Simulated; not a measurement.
# Rb2GaF6, PBE: a self-consistent calculation at fixed positions

Program: an electronic-structure code (development build), plane waves with its own PAW datasets. The cell is a crystal's, with a point defect. It was generated, and needn't be a real material.

## Input

Lengths are in Å, energies in eV and positions fractional. Keys for the starting density, mixing and convergence are left out.

```yaml
crystal:
  lattice:
    - [0.019066, 4.761112, 4.826323]
    - [4.866439, 0.031263, 4.814126]
    - [4.820076, 4.702551, 0.077626]
  atoms:
    - { symbol: Rb, position: [0.769853, 0.775398, 0.718064] }
    - { symbol: Rb, position: [0.209837, 0.273544, 0.265119] }
    - { symbol: Ga, position: [0.44521, 0.506231, 0.535722] }
    - { symbol: F, position: [0.27302, 0.72516, 0.758522] }
    - { symbol: F, position: [0.716049, 0.321006, 0.658168] }
    - { symbol: F, position: [0.676143, 0.326878, 0.250169] }
    - { symbol: F, position: [0.304678, 0.702502, 0.282484] }
    - { symbol: F, position: [0.687978, 0.728058, 0.343486] }
    - { symbol: F, position: [0.305857, 0.275156, 0.676272] }
kpoints:
  mp_grid: { grid: [3, 3, 4], shift: [0.5, 0.5, 0.0] }
magnetization:
  spin_polarized: false
scf:
  occupations: { method: fermi_dirac }
  lower_state_search: "off"
hamiltonian:
  pseudopotentials: { kind: paw }
  xc: pbe
basis:
  ecutwfc: 420
```

## Result

- Free energy: -15171.7022 eV per cell, -1685.7447 eV per atom (its zero depends on the PAW datasets)
- Energy extrapolated to zero smearing: -15171.5491 eV per cell
- Valence electrons: 73
- k-points at the start of the run: 19
- Spin: not polarised

Electrons near each atom are the smooth valence density's integral over a sphere (radii in Å: Rb 1.40, Ga 1.40, F 0.96). The spheres may overlap, only waves up to 11 Å⁻¹ are summed, and the values aren't ionic charges.

| Atom | Electrons |
|---|---|
| Rb 1 | 7.42 |
| Rb 2 | 7.42 |
| Ga 3 | 12.49 |
| F 4 | 6.58 |
| F 5 | 6.62 |
| F 6 | 6.54 |
| F 7 | 6.64 |
| F 8 | 6.54 |
| F 9 | 6.69 |

Long-wave Fourier components of the smooth valence density, as its integral over the cell times exp(-iG·r), in electrons:

| h k l | d, Å | Re | Im |
|---|---|---|---|
| 1 1 1 | 5.564 | -15.2 | -1.06 |
| 1 0 0 | 5.536 | -20.2 | -4.08 |
| 0 1 0 | 5.515 | -21.8 | 1.48 |
| 0 0 1 | 5.445 | -23.9 | 1.83 |
| 0 1 1 | 4.833 | 10.6 | 1.44 |
| 1 1 0 | 4.780 | 12.4 | 2.37 |
| 1 0 1 | 4.715 | 13.0 | -0.33 |
| 1 2 1 | 3.422 | 8.13 | 1.13 |
| 2 1 1 | 3.389 | 8.25 | 6.11 |
| 1 -1 0 | 3.385 | 11.1 | 2.82 |
| 1 0 -1 | 3.376 | 9.95 | -0.32 |
| 1 1 2 | 3.365 | 8.45 | -3.72 |
| 0 1 -1 | 3.326 | 12.0 | 0.04 |
| 1 2 2 | 2.916 | -5.77 | -0.15 |

This state isn't known to be the ground state.
